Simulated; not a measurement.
# LaO5N3, a composed functional: a self-consistent calculation at fixed positions

Program: an electronic-structure code (development build), plane waves with its own PAW datasets. The cell is a crystal's, with a point defect. It was generated, and needn't be a real material.

## Input

Lengths are in Å, energies in eV and positions fractional. Keys for the starting density, mixing and convergence are left out.

```yaml
crystal:
  lattice:
    - [5.318223, 3.001558, 1.383709]
    - [-5.248901, 2.925127, 1.285687]
    - [-0.031531, -5.922651, 1.325638]
  atoms:
    - { symbol: La, position: [0.258838, 0.257659, 0.255211] }
    - { symbol: O, position: [0.552642, 0.150621, 0.152849] }
    - { symbol: O, position: [0.131287, 0.130498, 0.53426] }
    - { symbol: O, position: [0.606979, 0.868419, 0.860442] }
    - { symbol: O, position: [0.875507, 0.612429, 0.865996] }
    - { symbol: O, position: [0.859489, 0.862657, 0.604396] }
    - { symbol: "N", position: [0.440828, 0.894041, 0.891523] }
    - { symbol: "N", position: [0.881102, 0.416377, 0.890484] }
    - { symbol: "N", position: [0.871177, 0.874376, 0.407956] }
kpoints:
  mp_grid: { grid: [5, 5, 5], shift: [0.0, 0.0, 0.5] }
magnetization:
  spin_polarized: false
scf:
  occupations: { method: fermi_dirac }
  lower_state_search: "off"
hamiltonian:
  pseudopotentials: { kind: paw }
  xc: { exchange: { rpbe: 0.67, b88: 0.33 }, correlation: pbe }
basis:
  ecutwfc: 420
```

## Result

- Free energy: -10258.3176 eV per cell, -1139.8131 eV per atom (its zero depends on the PAW datasets)
- Energy extrapolated to zero smearing: -10258.1993 eV per cell
- Valence electrons: 56
- k-points at the start of the run: 63
- Spin: not polarised

Electrons near each atom are the smooth valence density's integral over a sphere (radii in Å: La 1.40, O 0.95, N 1.02). The spheres may overlap, only waves up to 11 Å⁻¹ are summed, and the values aren't ionic charges.

| Atom | Electrons |
|---|---|
| La 1 | 8.21 |
| O 2 | 6.05 |
| O 3 | 6.20 |
| O 4 | 6.14 |
| O 5 | 5.90 |
| O 6 | 6.04 |
| N 7 | 6.36 |
| N 8 | 5.04 |
| N 9 | 6.38 |

Long-wave Fourier components of the smooth valence density, as its integral over the cell times exp(-iG·r), in electrons:

| h k l | d, Å | Re | Im |
|---|---|---|---|
| 1 -1 0 | 5.282 | 8.95 | -2.77 |
| 1 0 -1 | 5.199 | -0.15 | -0.04 |
| 0 1 -1 | 5.135 | 9.12 | 2.48 |
| 1 0 0 | 3.683 | 2.99 | 6.67 |
| 0 0 1 | 3.641 | 3.01 | 4.74 |
| 0 1 0 | 3.632 | 10.5 | 0.69 |
| 2 -1 -1 | 3.047 | -6.76 | -5.81 |
| 1 -1 1 | 3.013 | -19.9 | -5.35 |
| 1 -2 1 | 3.008 | -11.4 | 6.59 |
| 1 -1 -1 | 2.982 | -14.8 | 2.25 |
| 1 1 -1 | 2.973 | -14.9 | -1.08 |
| 1 1 -2 | 2.962 | -5.42 | 4.54 |
| 2 -1 0 | 2.642 | 11.8 | -7.98 |
| 2 -2 0 | 2.641 | 12.7 | 3.69 |

This state isn't known to be the ground state.
